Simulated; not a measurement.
# PSi, a composed functional: a self-consistent calculation at fixed positions

Program: an electronic-structure code (development build), plane waves with its own PAW datasets. The cell is a known structure type with other elements put in, then strained and with its atoms displaced. It was generated, and needn't be a real material.

## Input

Lengths are in Å, energies in eV and positions fractional. Keys for the starting density, mixing and convergence are left out.

```yaml
crystal:
  lattice:
    - [0.002646, 3.399287, 0.003656]
    - [3.401462, 0.002646, 0.005972]
    - [1.697352, 1.698088, -2.677848]
  atoms:
    - { symbol: P, position: [0.40727, 0.401709, 0.15896] }
    - { symbol: Si, position: [0.01237, 0.973031, 0.009285] }
kpoints:
  mp_grid: { grid: [4, 4, 4], shift: [0, 0, 0] }
magnetization:
  spin_polarized: false
scf:
  occupations: { method: gaussian, width: 0.0467 }
hamiltonian:
  pseudopotentials: { kind: paw }
  xc:
    exchange: pbe
    correlation: pbe
    exx: { coeff: 0.359, omega: 0.188 }
basis:
  ecutwfc: 420
```

## Result

The hybrid ran on the mesh above. Its free energy and density were then corrected to a 6×6×7 mesh, by adding the change that a PBE run showed between the two meshes.

- Free energy: -1392.7725 eV per cell, -696.3862 eV per atom (its zero depends on the PAW datasets)
- Valence electrons: 9
- k-points at the start of the run: 36
- Spin: not polarised

Electrons near each atom are the smooth valence density's integral over a sphere (radii in Å: P 1.39, Si 1.40). The spheres may overlap, only waves up to 11 Å⁻¹ are summed, and the values aren't ionic charges.

| Atom | Electrons |
|---|---|
| P 1 | 4.86 |
| Si 2 | 3.54 |

Long-wave Fourier components of the smooth valence density, as its integral over the cell times exp(-iG·r), in electrons:

| h k l | d, Å | Re | Im |
|---|---|---|---|
| 0 1 0 | 2.877 | -0.43 | -0.81 |
| 1 0 0 | 2.874 | -0.44 | -0.98 |
| 1 0 1 | 2.869 | -0.59 | 0.53 |
| 0 1 1 | 2.868 | -0.60 | 0.72 |
| 0 0 1 | 2.683 | 1.43 | -1.20 |
| 1 1 1 | 2.406 | 1.31 | 0.20 |
| 1 -1 0 | 2.403 | 1.30 | -0.13 |
| 1 1 0 | 1.795 | -0.13 | -0.01 |
| 1 -1 1 | 1.791 | -0.12 | 0.03 |
| 1 -1 -1 | 1.789 | -0.14 | 0.02 |
| 1 1 2 | 1.788 | -0.13 | -0.01 |
| 0 2 1 | 1.701 | -0.28 | -0.07 |
| 2 0 1 | 1.700 | -0.25 | 0.02 |
| 0 1 -1 | 1.585 | -0.25 | 0.17 |

This state isn't known to be the ground state.
